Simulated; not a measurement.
# Ru2La, PBE: a self-consistent calculation at fixed positions

Program: an electronic-structure code (development build), plane waves with its own PAW datasets. The cell is a known structure type with other elements put in, then strained and with its atoms displaced. It was generated, and needn't be a real material.

## Input

Lengths are in Å, energies in eV and positions fractional. Keys for the starting density, mixing and convergence are left out.

```yaml
crystal:
  lattice:
    - [2.085377, 3.615693, 0.000119]
    - [-2.087731, 3.617052, 0.002479]
    - [-0.002291, 0.001456, 4.058164]
  atoms:
    - { symbol: Ru, position: [0.315038, 0.373995, 0.490307] }
    - { symbol: Ru, position: [0.676427, 0.6546, 0.516272] }
    - { symbol: La, position: [0.012809, 0.996268, 0.009311] }
kpoints:
  mp_grid: { grid: [5, 5, 5], shift: [0.5, 0.0, 0.0] }
magnetization:
  spin_polarized: false
scf:
  occupations: { method: fermi_dirac }
  lower_state_search: "off"
hamiltonian:
  pseudopotentials: { kind: paw }
  xc: pbe
basis:
  ecutwfc: 420
```

## Result

- Free energy: -18007.0913 eV per cell, -6002.3638 eV per atom (its zero depends on the PAW datasets)
- Energy extrapolated to zero smearing: -18007.0357 eV per cell
- Valence electrons: 43
- k-points at the start of the run: 63
- Spin: not polarised

Electrons near each atom are the smooth valence density's integral over a sphere (radii in Å: Ru 1.40, La 1.40). The spheres may overlap, only waves up to 11 Å⁻¹ are summed, and the values aren't ionic charges.

| Atom | Electrons |
|---|---|
| Ru 1 | 15.49 |
| Ru 2 | 15.48 |
| La 3 | 8.32 |

Long-wave Fourier components of the smooth valence density, as its integral over the cell times exp(-iG·r), in electrons:

| h k l | d, Å | Re | Im |
|---|---|---|---|
| 0 0 1 | 4.058 | -17.8 | 0.13 |
| 1 1 0 | 3.616 | -4.32 | 0.30 |
| 0 1 0 | 3.616 | -8.88 | 1.41 |
| 1 0 0 | 3.614 | -4.13 | -0.69 |
| 0 1 1 | 2.701 | 13.1 | -1.21 |
| 1 1 1 | 2.701 | 12.0 | -1.11 |
| 1 0 -1 | 2.700 | 11.8 | 0.33 |
| 1 1 -1 | 2.699 | 9.43 | -0.26 |
| 1 0 1 | 2.698 | 9.22 | -0.41 |
| 0 1 -1 | 2.698 | 15.3 | -0.57 |
| 1 2 0 | 2.088 | 13.5 | -1.88 |
| 2 1 0 | 2.087 | 14.1 | -0.68 |
| 1 -1 0 | 2.087 | 13.5 | 1.23 |
| 0 0 2 | 2.029 | 13.0 | -0.65 |

This state isn't known to be the ground state.
